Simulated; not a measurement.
# Ru2FTl, PBE: a self-consistent calculation at fixed positions

Program: an electronic-structure code (development build), plane waves with its own PAW datasets. The cell is a known structure type with other elements put in, at an estimated volume. It was generated, and needn't be a real material.

## Input

Lengths are in Å, energies in eV and positions fractional. Keys for the starting density, mixing and convergence are left out.

```yaml
crystal:
  lattice:
    - [1.69143376, 2.92964332, 0.0]
    - [-1.69143376, 2.92964332, 0.0]
    - [0.0, -1.95309555, 5.55395982]
  atoms:
    - { symbol: Ru, position: [0.25, 0.25, 0.75], spin: 2, spin_axis: [-0.70012, -0.28756, 0.65356] }
    - { symbol: Ru, position: [0.75, 0.75, 0.25], spin: 2, spin_axis: [-0.22625, -0.96901, 0.09917] }
    - { symbol: F, position: [0.5, 0.5, 0.5] }
    - { symbol: Tl, position: [0.0, 0.0, 0.0] }
kpoints:
  mp_grid: { grid: [6, 6, 3], shift: [0.0, 0.0, 0.0] }
magnetization:
  noncollinear: true
  spin_orbit: false
scf:
  occupations: { method: gaussian, width: 0.0138 }
hamiltonian:
  pseudopotentials: { kind: paw }
  xc: pbe
basis:
  ecutwfc: 420
```

## Result

- Free energy: -24000.6271 eV per cell, -6000.1568 eV per atom (its zero depends on the PAW datasets)
- Energy extrapolated to zero smearing: -24000.6269 eV per cell
- Valence electrons: 52
- k-points at the start of the run: 34
- Spin: spinor wavefunctions
- Total spin moment of the cell: about (-0.6, -0.8, 0.5) μB

Electrons near each atom are the smooth valence density's integral over a sphere (radii in Å: Ru 1.40, F 0.96, Tl 1.40). The spheres may overlap, only waves up to 11 Å⁻¹ are summed, and the values aren't ionic charges. The spin moments are the program's own, under a smooth weight round each atom that overlaps its neighbours', so an atom can show some of a neighbour's spin and they needn't add up to the total.

| Atom | Electrons | Spin moment (x, y, z), μB |
|---|---|---|
| Ru 1 | 15.39 | -0.25, -0.33, 0.20 |
| Ru 2 | 15.39 | -0.25, -0.34, 0.20 |
| F 3 | 6.68 | -0.04, -0.05, 0.03 |
| Tl 4 | 12.43 | -0.02, -0.02, 0.01 |

Long-wave Fourier components of the smooth valence density, as its integral over the cell times exp(-iG·r), in electrons:

| h k l | d, Å | Re | Im |
|---|---|---|---|
| 0 0 1 | 5.554 | 4.21 | 0.00 |
| 0 1 0 | 2.885 | 1.28 | 0.00 |
| 1 0 0 | 2.885 | 1.28 | 0.00 |
| 1 1 -1 | 2.885 | 1.28 | 0.00 |
| 0 0 2 | 2.777 | -6.62 | 0.00 |
| 0 1 -1 | 2.764 | -6.55 | 0.00 |
| 1 0 -1 | 2.764 | -6.55 | 0.00 |
| 1 1 0 | 2.764 | -6.55 | 0.00 |
| 0 1 1 | 2.396 | 25.0 | 0.00 |
| 1 0 1 | 2.396 | 25.0 | 0.00 |
| 1 1 -2 | 2.396 | 25.0 | 0.00 |
| 1 1 1 | 2.200 | -0.04 | 0.00 |
| 0 1 -2 | 2.200 | -0.04 | 0.00 |
| 1 0 -2 | 2.200 | -0.04 | 0.00 |

This state isn't known to be the ground state.
